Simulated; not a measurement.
# C4O4, r2SCANh: a self-consistent calculation at fixed positions

Program: an electronic-structure code (development build), plane waves with its own PAW datasets. The cell is strained, with displaced atoms. It was generated, and needn't be a real material.

## Input

Lengths are in Å, energies in eV and positions fractional. Keys for the starting density, mixing and convergence are left out.

```yaml
crystal:
  lattice:
    - [5.65804915, 0.08023023, 0.13174454]
    - [0.08023023, 5.71891193, -0.01485772]
    - [0.13174454, -0.01485772, 5.61594899]
  atoms:
    - { symbol: C, position: [0.94720184, 0.97465036, 0.94181509] }
    - { symbol: C, position: [0.54641394, 0.03416417, 0.45678774] }
    - { symbol: C, position: [0.45081264, 0.53106649, 0.03385044] }
    - { symbol: C, position: [0.04901948, 0.44909561, 0.55130998] }
    - { symbol: O, position: [0.06214758, 0.06659399, 0.06414551] }
    - { symbol: O, position: [0.44592905, 0.9292696, 0.55875425] }
    - { symbol: O, position: [0.57489859, 0.43093512, 0.93481483] }
    - { symbol: O, position: [0.93718433, 0.58012409, 0.41540315] }
kpoints:
  mp_grid: { grid: [2, 2, 2], shift: [0, 0, 0] }
magnetization:
  spin_polarized: false
scf:
  occupations: { method: fermi_dirac }
hamiltonian:
  pseudopotentials: { kind: paw }
  xc: r2scanh
basis:
  ecutwfc: 500
```

## Result

The hybrid ran on the mesh above. Its free energy and density were then corrected to a 3×3×3 mesh, by adding the change that an r2SCAN run showed between the two meshes.

- Free energy: -3269.9555 eV per cell, -408.7444 eV per atom (its zero depends on the PAW datasets)
- Valence electrons: 40
- k-points at the start of the run: 8
- Spin: not polarised

Electrons near each atom are the smooth valence density's integral over a sphere (radii in Å: C 1.06, O 0.95). The spheres may overlap, only waves up to 11 Å⁻¹ are summed, and the values aren't ionic charges.

| Atom | Electrons |
|---|---|
| C 1 | 4.85 |
| C 2 | 5.53 |
| C 3 | 5.32 |
| C 4 | 4.08 |
| O 5 | 6.06 |
| O 6 | 6.29 |
| O 7 | 6.22 |
| O 8 | 5.79 |

Long-wave Fourier components of the smooth valence density, as its integral over the cell times exp(-iG·r), in electrons:

| h k l | d, Å | Re | Im |
|---|---|---|---|
| 0 1 0 | 5.717 | 0.35 | -0.09 |
| 1 0 0 | 5.652 | 0.00 | 0.74 |
| 0 0 1 | 5.611 | 0.25 | -0.21 |
| 1 0 1 | 4.079 | 0.43 | -4.29 |
| 1 1 0 | 4.078 | 0.03 | -3.65 |
| 0 1 -1 | 4.017 | -1.28 | -5.70 |
| 0 1 1 | 3.992 | -0.19 | -5.12 |
| 1 -1 0 | 3.963 | 0.12 | -3.38 |
| 1 0 -1 | 3.892 | 0.68 | 4.59 |
| 1 1 1 | 3.346 | 22.9 | 1.24 |
| 1 -1 1 | 3.296 | 20.9 | -0.66 |
| 1 1 -1 | 3.253 | 22.1 | -2.05 |
| 1 -1 -1 | 3.182 | 22.0 | -0.20 |
| 0 2 0 | 2.859 | 17.6 | -0.03 |

This state isn't known to be the ground state.
